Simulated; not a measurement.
# Tl4Se4, a composed functional: a self-consistent calculation at fixed positions

Program: an electronic-structure code (development build), plane waves with its own PAW datasets. The cell matches entry 1010454 of the Crystallography Open Database, at 1.026 times its volume per atom.

## Input

Lengths are in Å, energies in eV and positions fractional. Keys for the starting density, mixing and convergence are left out.

```yaml
crystal:
  lattice:
    - [-4.044786, 4.044786, 3.530362]
    - [4.044786, -4.044786, 3.530362]
    - [4.044786, 4.044786, -3.530362]
  atoms:
    - { symbol: Tl, position: [0.25, 0.25, 0.0] }
    - { symbol: Tl, position: [0.75, 0.75, 0.0] }
    - { symbol: Tl, position: [0.75, 0.25, 0.5] }
    - { symbol: Tl, position: [0.25, 0.75, 0.5] }
    - { symbol: Se, position: [0.679, 0.179, 0.858] }
    - { symbol: Se, position: [0.179, 0.321, 0.5] }
    - { symbol: Se, position: [0.321, 0.821, 0.142] }
    - { symbol: Se, position: [0.821, 0.679, 0.5] }
kpoints:
  mp_grid: { grid: [2, 2, 2], shift: [0, 0, 0] }
magnetization:
  spin_polarized: false
scf:
  occupations: { method: fermi_dirac }
hamiltonian:
  pseudopotentials: { kind: paw }
  xc:
    exchange: pbe
    correlation: pbe
    exx: { coeff: 0.355, omega: 0.167 }
basis:
  ecutwfc: 420
```

## Result

The hybrid ran on the mesh above. Its free energy and density were then corrected to a 4×4×3 mesh, by adding the change that a PBE run showed between the two meshes.

- Free energy: -67683.8122 eV per cell, -8460.4765 eV per atom (its zero depends on the PAW datasets)
- Valence electrons: 116
- k-points at the start of the run: 4
- Spin: not polarised

Electrons near each atom are the smooth valence density's integral over a sphere (radii in Å: Tl 1.40, Se 1.40). The spheres may overlap, only waves up to 11 Å⁻¹ are summed, and the values aren't ionic charges.

| Atom | Electrons |
|---|---|
| Tl 1 | 11.12 |
| Tl 2 | 11.12 |
| Tl 3 | 11.24 |
| Tl 4 | 11.24 |
| Se 5 | 14.93 |
| Se 6 | 14.93 |
| Se 7 | 14.93 |
| Se 8 | 14.93 |

Long-wave Fourier components of the smooth valence density, as its integral over the cell times exp(-iG·r), in electrons:

| h k l | d, Å | Re | Im |
|---|---|---|---|
| 0 0 1 | 5.720 | -10.6 | 0.00 |
| 1 -1 0 | 5.720 | -10.6 | 0.00 |
| 1 -1 1 | 4.045 | 3.53 | 0.00 |
| 1 -1 -1 | 4.045 | 3.53 | 0.00 |
| 1 1 -1 | 3.530 | 16.1 | 0.00 |
| 0 1 1 | 3.220 | 32.0 | 0.00 |
| 0 1 -2 | 3.220 | -32.0 | 0.00 |
| 1 0 1 | 3.220 | -32.0 | 0.00 |
| 1 0 -2 | 3.220 | 32.0 | 0.00 |
| 1 -2 0 | 3.220 | -32.0 | 0.00 |
| 1 -2 1 | 3.220 | 32.0 | 0.00 |
| 2 -1 0 | 3.220 | 32.0 | 0.00 |
| 2 -1 -1 | 3.220 | -32.0 | 0.00 |
| 0 2 -1 | 3.004 | -8.19 | 0.00 |

This state isn't known to be the ground state.
